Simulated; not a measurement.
# H6Ca2Ni2, revPBE: a self-consistent calculation at fixed positions

Program: an electronic-structure code (development build), plane waves with its own PAW datasets. The cell is strained, with displaced atoms. It was generated, and needn't be a real material.

## Input

Lengths are in Å, energies in eV and positions fractional. Keys for the starting density, mixing and convergence are left out.

```yaml
crystal:
  lattice:
    - [3.560076, -0.00341, -3.585565]
    - [-0.015272, 3.583233, -0.011863]
    - [3.494513, -0.027135, 3.520002]
  atoms:
    - { symbol: H, position: [0.258116, 0.998175, 0.239664] }
    - { symbol: H, position: [0.747794, 0.997865, 0.72186] }
    - { symbol: H, position: [0.995322, 0.418487, 0.944369] }
    - { symbol: H, position: [0.48283, 0.440135, 0.502529] }
    - { symbol: H, position: [0.235605, 0.99315, 0.716514] }
    - { symbol: H, position: [0.745028, 0.994457, 0.255078] }
    - { symbol: Ca, position: [0.030141, 0.548884, 0.520401] }
    - { symbol: Ca, position: [0.517879, 0.479552, 0.993827] }
    - { symbol: Ni, position: [0.975436, 0.048017, 0.03443] }
    - { symbol: Ni, position: [0.532099, 0.024354, 0.489878] }
kpoints:
  mp_grid: { grid: [4, 5, 4], shift: [0.5, 0.5, 0.0] }
magnetization:
  spin_polarized: false
scf:
  occupations: { method: fermi_dirac, width: 0.0137 }
  lower_state_search: "off"
hamiltonian:
  pseudopotentials: { kind: paw }
  xc: revpbe
basis:
  ecutwfc: 420
```

## Result

- Free energy: -15425.1011 eV per cell, -1542.5101 eV per atom (its zero depends on the PAW datasets)
- Energy extrapolated to zero smearing: -15425.0998 eV per cell
- Valence electrons: 62
- k-points at the start of the run: 40
- Spin: not polarised

Electrons near each atom are the smooth valence density's integral over a sphere (radii in Å: H 0.66, Ca 1.40, Ni 1.38). The spheres may overlap, only waves up to 11 Å⁻¹ are summed, and the values aren't ionic charges.

| Atom | Electrons |
|---|---|
| H 1 | 0.67 |
| H 2 | 0.70 |
| H 3 | 0.78 |
| H 4 | 0.72 |
| H 5 | 0.65 |
| H 6 | 0.74 |
| Ca 7 | 8.60 |
| Ca 8 | 8.53 |
| Ni 9 | 18.06 |
| Ni 10 | 18.14 |

Long-wave Fourier components of the smooth valence density, as its integral over the cell times exp(-iG·r), in electrons:

| h k l | d, Å | Re | Im |
|---|---|---|---|
| 1 0 0 | 5.053 | 0.08 | 5.09 |
| 0 0 1 | 4.960 | -0.65 | -2.91 |
| 0 1 0 | 3.583 | 17.7 | -6.15 |
| 1 0 -1 | 3.552 | 16.6 | 2.53 |
| 1 0 1 | 3.527 | 18.2 | -0.02 |
| 1 -1 0 | 2.925 | -1.49 | 4.76 |
| 1 1 0 | 2.921 | 1.38 | 5.35 |
| 0 1 -1 | 2.920 | -0.06 | 0.37 |
| 0 1 1 | 2.890 | -2.22 | -8.95 |
| 1 1 -1 | 2.531 | 31.8 | -6.66 |
| 2 0 0 | 2.526 | 31.1 | -3.90 |
| 1 -1 1 | 2.524 | 32.7 | 2.44 |
| 1 -1 -1 | 2.514 | 30.1 | 6.73 |
| 1 1 1 | 2.503 | 30.9 | -11.2 |

This state isn't known to be the ground state.
